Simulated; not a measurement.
# Ni3Se2Hg2, r2SCAN: a self-consistent calculation at fixed positions

Program: an electronic-structure code (development build), plane waves with its own PAW datasets. The cell is a known structure type with other elements put in, at an estimated volume. It was generated, and needn't be a real material.

## Input

Lengths are in Å, energies in eV and positions fractional. Keys for the starting density, mixing and convergence are left out.

```yaml
crystal:
  lattice:
    - [2.750144, 4.763385, 0.0]
    - [-2.750144, 4.763385, 0.0]
    - [0.0, -3.17559, 4.663303]
  atoms:
    - { symbol: Ni, position: [0.0, 0.0, 0.5] }
    - { symbol: Ni, position: [0.5, 0.0, 0.5] }
    - { symbol: Ni, position: [0.0, 0.5, 0.5] }
    - { symbol: Se, position: [0.2809, 0.2809, 0.8427] }
    - { symbol: Se, position: [0.7191, 0.7191, 0.1573] }
    - { symbol: Hg, position: [0.5, 0.5, 0.5] }
    - { symbol: Hg, position: [0.0, 0.0, 0.0] }
kpoints:
  mp_grid: { grid: [4, 4, 4], shift: [0.0, 0.0, 0.5] }
magnetization:
  spin_polarized: false
scf:
  occupations: { method: fermi_dirac, width: 0.0958 }
  lower_state_search: "off"
hamiltonian:
  pseudopotentials: { kind: paw }
  xc: r2scan
basis:
  ecutwfc: 500
```

## Result

- Free energy: -56148.9249 eV per cell, -8021.2750 eV per atom (its zero depends on the PAW datasets)
- Energy extrapolated to zero smearing: -56148.8737 eV per cell
- Valence electrons: 126
- k-points at the start of the run: 10
- Spin: not polarised

Electrons near each atom are the smooth valence density's integral over a sphere (radii in Å: Ni 1.38, Se 1.40, Hg 1.40). The spheres may overlap, only waves up to 11 Å⁻¹ are summed, and the values aren't ionic charges.

| Atom | Electrons |
|---|---|
| Ni 1 | 17.80 |
| Ni 2 | 17.80 |
| Ni 3 | 17.80 |
| Se 4 | 15.28 |
| Se 5 | 15.28 |
| Hg 6 | 18.59 |
| Hg 7 | 18.54 |

Long-wave Fourier components of the smooth valence density, as its integral over the cell times exp(-iG·r), in electrons:

| h k l | d, Å | Re | Im |
|---|---|---|---|
| 0 0 1 | 4.663 | -32.9 | 0.00 |
| 0 1 0 | 4.509 | 10.6 | 0.00 |
| 1 0 0 | 4.509 | 10.6 | 0.00 |
| 1 1 -1 | 4.509 | 10.6 | 0.00 |
| 0 1 -1 | 3.937 | -8.41 | 0.00 |
| 1 0 -1 | 3.937 | -8.41 | 0.00 |
| 1 1 0 | 3.937 | -8.41 | 0.00 |
| 0 1 1 | 2.819 | 25.4 | 0.00 |
| 1 0 1 | 2.819 | 25.4 | 0.00 |
| 1 1 -2 | 2.819 | 25.4 | 0.00 |
| 1 -1 0 | 2.750 | 30.6 | 0.00 |
| 1 2 -1 | 2.750 | 30.6 | 0.00 |
| 2 1 -1 | 2.750 | 30.6 | 0.00 |
| 0 1 -2 | 2.413 | -3.21 | 0.00 |

This state isn't known to be the ground state.
